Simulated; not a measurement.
# Co3V2Ga2, PBE: a self-consistent calculation at fixed positions

Program: an electronic-structure code (development build), plane waves with its own PAW datasets. The cell is a crystal's, with a point defect. It was generated, and needn't be a real material.

## Input

Lengths are in Å, energies in eV and positions fractional. Keys for the starting density, mixing and convergence are left out.

```yaml
crystal:
  lattice:
    - [-2.984866, 5.955565, 2.799126]
    - [2.878146, -0.055597, 2.8036]
    - [2.918508, 2.992583, -0.095959]
  atoms:
    - { symbol: Co, position: [0.133588, 0.383976, 0.230204] }
    - { symbol: Co, position: [0.383016, 0.06736, 0.761208] }
    - { symbol: Co, position: [0.885369, 0.564823, 0.72538] }
    - { symbol: V, position: [0.231166, 0.74511, 0.491193] }
    - { symbol: V, position: [0.740732, 0.215659, 0.588626] }
    - { symbol: Ga, position: [0.010427, 0.959379, 0.001979] }
    - { symbol: Ga, position: [0.503497, 0.475507, 0.02775] }
kpoints:
  mp_grid: { grid: [3, 5, 5], shift: [0.0, 0.5, 0.5] }
magnetization:
  spin_polarized: false
scf:
  occupations: { method: fermi_dirac }
  lower_state_search: "off"
hamiltonian:
  pseudopotentials: { kind: paw }
  xc: pbe
basis:
  ecutwfc: 420
```

## Result

- Free energy: -28769.7396 eV per cell, -4109.9628 eV per atom (its zero depends on the PAW datasets)
- Energy extrapolated to zero smearing: -28769.6300 eV per cell
- Valence electrons: 103
- k-points at the start of the run: 38
- Spin: not polarised

Electrons near each atom are the smooth valence density's integral over a sphere (radii in Å: Co 1.39, V 1.40, Ga 1.40). The spheres may overlap, only waves up to 11 Å⁻¹ are summed, and the values aren't ionic charges.

| Atom | Electrons |
|---|---|
| Co 1 | 17.00 |
| Co 2 | 16.94 |
| Co 3 | 17.14 |
| V 4 | 12.36 |
| V 5 | 12.24 |
| Ga 6 | 12.45 |
| Ga 7 | 12.24 |

Long-wave Fourier components of the smooth valence density, as its integral over the cell times exp(-iG·r), in electrons:

| h k l | d, Å | Re | Im |
|---|---|---|---|
| 1 0 0 | 6.757 | 11.4 | -12.5 |
| 1 0 1 | 3.631 | -17.1 | -10.2 |
| 0 1 1 | 3.479 | -3.56 | 9.70 |
| 0 1 0 | 3.460 | -8.67 | -7.97 |
| 0 0 1 | 3.445 | 3.05 | 15.9 |
| 1 -1 0 | 3.379 | -10.4 | -15.1 |
| 2 0 0 | 3.379 | 3.25 | 8.35 |
| 1 1 1 | 3.295 | 10.8 | -9.40 |
| 2 0 1 | 2.998 | -4.40 | -2.76 |
| 1 -1 -1 | 2.924 | -1.28 | 13.5 |
| 1 1 0 | 2.848 | -2.60 | -0.05 |
| 2 -1 0 | 2.717 | 5.51 | 6.20 |
| 1 0 -1 | 2.707 | 11.6 | 4.58 |
| 2 1 1 | 2.623 | 5.66 | 11.4 |

This state isn't known to be the ground state.
